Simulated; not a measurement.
# Re2Mn2Ca2, r2SCAN with spin-orbit coupling: a self-consistent calculation at fixed positions

Program: an electronic-structure code (development build), plane waves with its own PAW datasets. The cell is a known structure type with other elements put in, at an estimated volume. It was generated, and needn't be a real material.

## Input

Lengths are in Å, energies in eV and positions fractional. Keys for the starting density, mixing and convergence are left out.

```yaml
crystal:
  lattice:
    - [4.234086, 0.0, 0.0]
    - [0.0, 4.234086, 0.0]
    - [0.0, 0.0, 7.081015]
  atoms:
    - { symbol: Re, position: [0.25, 0.25, 0.7285], spin: 2, spin_axis: [1.0, 0.0, 0.0] }
    - { symbol: Re, position: [0.75, 0.75, 0.2715], spin: 2, spin_axis: [1.0, 0.0, 0.0] }
    - { symbol: Mn, position: [0.75, 0.25, 0.5], spin: 4.5, spin_axis: [1.0, 0.0, 0.0] }
    - { symbol: Mn, position: [0.25, 0.75, 0.5], spin: 4.5, spin_axis: [1.0, 0.0, 0.0] }
    - { symbol: Ca, position: [0.25, 0.25, 0.1678] }
    - { symbol: Ca, position: [0.75, 0.75, 0.8322] }
kpoints:
  mp_grid: { grid: [4, 4, 3], shift: [0.0, 0.0, 0.0] }
magnetization:
  noncollinear: true
  spin_orbit: true
scf:
  occupations: { method: fermi_dirac }
hamiltonian:
  pseudopotentials: { kind: paw_fr }
  xc: r2scan
basis:
  ecutwfc: 500
```

## Result

- Free energy: -33156.6031 eV per cell, -5526.1005 eV per atom (its zero depends on the PAW datasets)
- Energy extrapolated to zero smearing: -33156.5198 eV per cell
- Valence electrons: 80
- k-points at the start of the run: 18
- Spin: spinor wavefunctions
- Total spin moment of the cell: about (5.1, 0.0, 0.0) μB

Electrons near each atom are the smooth valence density's integral over a sphere (radii in Å: Re 1.40, Mn 1.40, Ca 1.40). The spheres may overlap, only waves up to 11 Å⁻¹ are summed, and the values aren't ionic charges. The spin moments are the program's own, under a smooth weight round each atom that overlaps its neighbours', so an atom can show some of a neighbour's spin and they needn't add up to the total.

| Atom | Electrons | Spin moment (x, y, z), μB |
|---|---|---|
| Re 1 | 13.53 | -0.96, 0.00, 0.00 |
| Re 2 | 13.53 | -0.96, 0.00, 0.00 |
| Mn 3 | 14.35 | 3.36, 0.00, 0.00 |
| Mn 4 | 14.35 | 3.36, 0.00, 0.00 |
| Ca 5 | 8.54 | 0.05, 0.00, 0.00 |
| Ca 6 | 8.54 | 0.05, 0.00, 0.00 |

Long-wave Fourier components of the smooth valence density, as its integral over the cell times exp(-iG·r), in electrons:

| h k l | d, Å | Re | Im |
|---|---|---|---|
| 0 0 1 | 7.081 | -22.8 | 0.00 |
| 0 1 1 | 3.634 | 8.23 | 0.00 |
| 0 1 -1 | 3.634 | -8.23 | 0.00 |
| 1 0 1 | 3.634 | 8.23 | 0.00 |
| 1 0 -1 | 3.634 | -8.23 | 0.00 |
| 0 0 2 | 3.541 | -2.37 | 0.00 |
| 1 1 0 | 2.994 | -6.87 | 0.00 |
| 1 -1 0 | 2.994 | 6.87 | 0.00 |
| 1 1 1 | 2.758 | -22.6 | 0.00 |
| 1 1 -1 | 2.758 | -22.6 | 0.00 |
| 1 -1 1 | 2.758 | 22.6 | 0.00 |
| 1 -1 -1 | 2.758 | 22.6 | 0.00 |
| 0 1 2 | 2.716 | -12.9 | 0.00 |
| 0 1 -2 | 2.716 | 12.9 | 0.00 |

This state isn't known to be the ground state.
